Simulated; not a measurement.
# YbOs2Si2, PBE: a self-consistent calculation at fixed positions

Program: an electronic-structure code (development build), plane waves with its own PAW datasets. The cell is strained, with displaced atoms. It was generated, and needn't be a real material.

## Input

Lengths are in Å, energies in eV and positions fractional. Keys for the starting density, mixing and convergence are left out.

```yaml
crystal:
  lattice:
    - [-0.000838, 4.079102, -0.009939]
    - [4.065098, -0.000838, 0.01052]
    - [2.019839, 2.050745, -4.769428]
  atoms:
    - { symbol: Yb, position: [0.987948, 0.963716, 0.973582] }
    - { symbol: Os, position: [0.761094, 0.217807, 0.497903] }
    - { symbol: Os, position: [0.231277, 0.763159, 0.537185] }
    - { symbol: Si, position: [0.358915, 0.395611, 0.270839] }
    - { symbol: Si, position: [0.594879, 0.610222, 0.792642] }
kpoints:
  mp_grid: { grid: [5, 5, 4], shift: [0.0, 0.0, 0.5] }
magnetization:
  spin_polarized: false
scf:
  occupations: { method: fermi_dirac }
  lower_state_search: "off"
hamiltonian:
  pseudopotentials: { kind: paw }
  xc: pbe
basis:
  ecutwfc: 420
```

## Result

- Free energy: -37837.5418 eV per cell, -7567.5084 eV per atom (its zero depends on the PAW datasets)
- Energy extrapolated to zero smearing: -37837.4549 eV per cell
- Valence electrons: 64
- k-points at the start of the run: 50
- Spin: not polarised

Electrons near each atom are the smooth valence density's integral over a sphere (radii in Å: Yb 1.40, Os 1.40, Si 1.40). The spheres may overlap, only waves up to 11 Å⁻¹ are summed, and the values aren't ionic charges.

| Atom | Electrons |
|---|---|
| Yb 1 | 22.22 |
| Os 2 | 15.26 |
| Os 3 | 15.28 |
| Si 4 | 4.38 |
| Si 5 | 4.23 |

Long-wave Fourier components of the smooth valence density, as its integral over the cell times exp(-iG·r), in electrons:

| h k l | d, Å | Re | Im |
|---|---|---|---|
| 0 0 1 | 4.770 | -4.79 | 6.06 |
| 1 0 1 | 3.757 | 16.0 | 4.52 |
| 0 1 0 | 3.747 | 18.3 | 4.43 |
| 1 0 0 | 3.744 | 17.9 | 1.07 |
| 0 1 1 | 3.733 | 8.80 | 7.94 |
| 1 -1 0 | 2.880 | 0.81 | -1.47 |
| 1 1 1 | 2.879 | -0.97 | 7.59 |
| 1 0 2 | 2.514 | 11.9 | 6.04 |
| 0 1 -1 | 2.511 | 14.9 | 0.96 |
| 1 0 -1 | 2.502 | 12.0 | -1.48 |
| 0 1 2 | 2.498 | 18.5 | 6.46 |
| 1 -1 1 | 2.473 | 28.6 | -1.94 |
| 1 1 0 | 2.465 | 28.0 | 5.52 |
| 1 1 2 | 2.464 | 25.1 | 6.59 |

This state isn't known to be the ground state.
